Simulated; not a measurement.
# Lu2I2O2, a composed functional: a self-consistent calculation at fixed positions

Program: an electronic-structure code (development build), plane waves with its own PAW datasets. The cell is a known structure type with other elements put in, at an estimated volume, with no exact symmetry. It was generated, and needn't be a real material.

## Input

Lengths are in Å, energies in eV and positions fractional. Keys for the starting density, mixing and convergence are left out.

```yaml
crystal:
  lattice:
    - [3.68601186, -0.02985374, -0.10318828]
    - [-0.02985374, 3.76329592, 0.09766155]
    - [-0.2457436, 0.2325802, 9.08074189]
  atoms:
    - { symbol: Lu, position: [0.719252, 0.732359, 0.383451] }
    - { symbol: Lu, position: [0.255001, 0.254768, 0.60954] }
    - { symbol: I, position: [0.249106, 0.269031, 0.172748] }
    - { symbol: I, position: [0.759695, 0.680411, 0.818826] }
    - { symbol: O, position: [0.785126, 0.2373, 0.488224] }
    - { symbol: O, position: [0.222023, 0.743242, 0.481526] }
kpoints:
  mp_grid: { grid: [5, 5, 2], shift: [0.0, 0.0, 0.0] }
magnetization:
  spin_polarized: false
scf:
  occupations: { method: cold, width: 0.0938 }
  lower_state_search: "off"
hamiltonian:
  pseudopotentials: { kind: paw }
  xc:
    exchange: { pbe: { weight: 1.0, kappa: 0.687, mu: 0.1942 } }
    correlation: lyp
basis:
  ecutwfc: 420
```

## Result

- Free energy: -45473.9435 eV per cell, -7578.9906 eV per atom (its zero depends on the PAW datasets)
- Energy extrapolated to zero smearing: -45473.9435 eV per cell
- Valence electrons: 96
- k-points at the start of the run: 26
- Spin: not polarised

Electrons near each atom are the smooth valence density's integral over a sphere (radii in Å: Lu 1.40, I 1.40, O 0.95). The spheres may overlap, only waves up to 11 Å⁻¹ are summed, and the values aren't ionic charges.

| Atom | Electrons |
|---|---|
| Lu 1 | 23.44 |
| Lu 2 | 23.23 |
| I 3 | 15.21 |
| I 4 | 15.19 |
| O 5 | 5.89 |
| O 6 | 5.89 |

Long-wave Fourier components of the smooth valence density, as its integral over the cell times exp(-iG·r), in electrons:

| h k l | d, Å | Re | Im |
|---|---|---|---|
| 0 0 1 | 9.061 | -33.4 | -1.58 |
| 0 0 2 | 4.531 | 0.66 | 1.44 |
| 0 1 0 | 3.759 | -9.06 | -1.14 |
| 1 0 0 | 3.682 | -1.53 | -0.41 |
| 0 1 1 | 3.537 | 3.98 | -2.59 |
| 1 0 -1 | 3.478 | -1.79 | -2.19 |
| 0 1 -1 | 3.411 | -5.78 | 1.79 |
| 1 0 1 | 3.348 | 4.86 | 2.59 |
| 0 0 3 | 3.021 | -10.3 | -2.99 |
| 0 1 2 | 2.968 | -45.9 | -5.44 |
| 1 0 -2 | 2.937 | 49.6 | -0.33 |
| 0 1 -2 | 2.823 | 50.8 | 1.70 |
| 1 0 2 | 2.784 | -46.0 | -4.15 |
| 1 -1 0 | 2.649 | 40.4 | -1.20 |

This state isn't known to be the ground state.
